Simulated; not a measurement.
# CoDy, PBE: a self-consistent calculation at fixed positions

Program: an electronic-structure code (development build), plane waves with its own PAW datasets. The cell is a known structure type with other elements put in, then strained and with its atoms displaced. It was generated, and needn't be a real material.

## Input

Lengths are in Å, energies in eV and positions fractional. Keys for the starting density, mixing and convergence are left out.

```yaml
crystal:
  lattice:
    - [3.38068, 0.041335, -0.013038]
    - [0.041335, 3.346573, -0.008893]
    - [-0.013038, -0.008893, 3.410833]
  atoms:
    - { symbol: Co, position: [0.527677, 0.48068, 0.450158] }
    - { symbol: Dy, position: [0.955756, 0.025022, 0.979038] }
kpoints:
  mp_grid: { grid: [5, 5, 5], shift: [0.0, 0.0, 0.0] }
magnetization:
  spin_polarized: false
scf:
  occupations: { method: fermi_dirac }
  lower_state_search: "off"
hamiltonian:
  pseudopotentials: { kind: paw }
  xc: pbe
basis:
  ecutwfc: 420
```

## Result

- Free energy: -15727.8004 eV per cell, -7863.9002 eV per atom (its zero depends on the PAW datasets)
- Energy extrapolated to zero smearing: -15727.4205 eV per cell
- Valence electrons: 37
- k-points at the start of the run: 63
- Spin: not polarised

Electrons near each atom are the smooth valence density's integral over a sphere (radii in Å: Co 1.39, Dy 1.40). The spheres may overlap, only waves up to 11 Å⁻¹ are summed, and the values aren't ionic charges.

| Atom | Electrons |
|---|---|
| Co 1 | 16.50 |
| Dy 2 | 18.04 |

Long-wave Fourier components of the smooth valence density, as its integral over the cell times exp(-iG·r), in electrons:

| h k l | d, Å | Re | Im |
|---|---|---|---|
| 0 0 1 | 3.411 | 0.88 | -2.34 |
| 1 0 0 | 3.380 | 0.01 | 6.11 |
| 0 1 0 | 3.346 | 0.23 | -3.77 |
| 1 0 -1 | 2.410 | 20.2 | -3.65 |
| 1 1 0 | 2.408 | 21.5 | 0.69 |
| 0 1 -1 | 2.395 | 20.8 | -5.08 |
| 1 0 1 | 2.392 | 20.5 | 5.69 |
| 0 1 1 | 2.382 | 20.4 | 4.36 |
| 1 -1 0 | 2.349 | 19.7 | 1.16 |
| 1 1 -1 | 1.975 | -0.27 | 3.28 |
| 1 1 1 | 1.958 | -0.87 | -0.30 |
| 1 -1 -1 | 1.936 | 0.36 | 7.78 |
| 1 -1 1 | 1.933 | -2.24 | 4.30 |
| 0 0 2 | 1.705 | 13.3 | 6.61 |

This state isn't known to be the ground state.
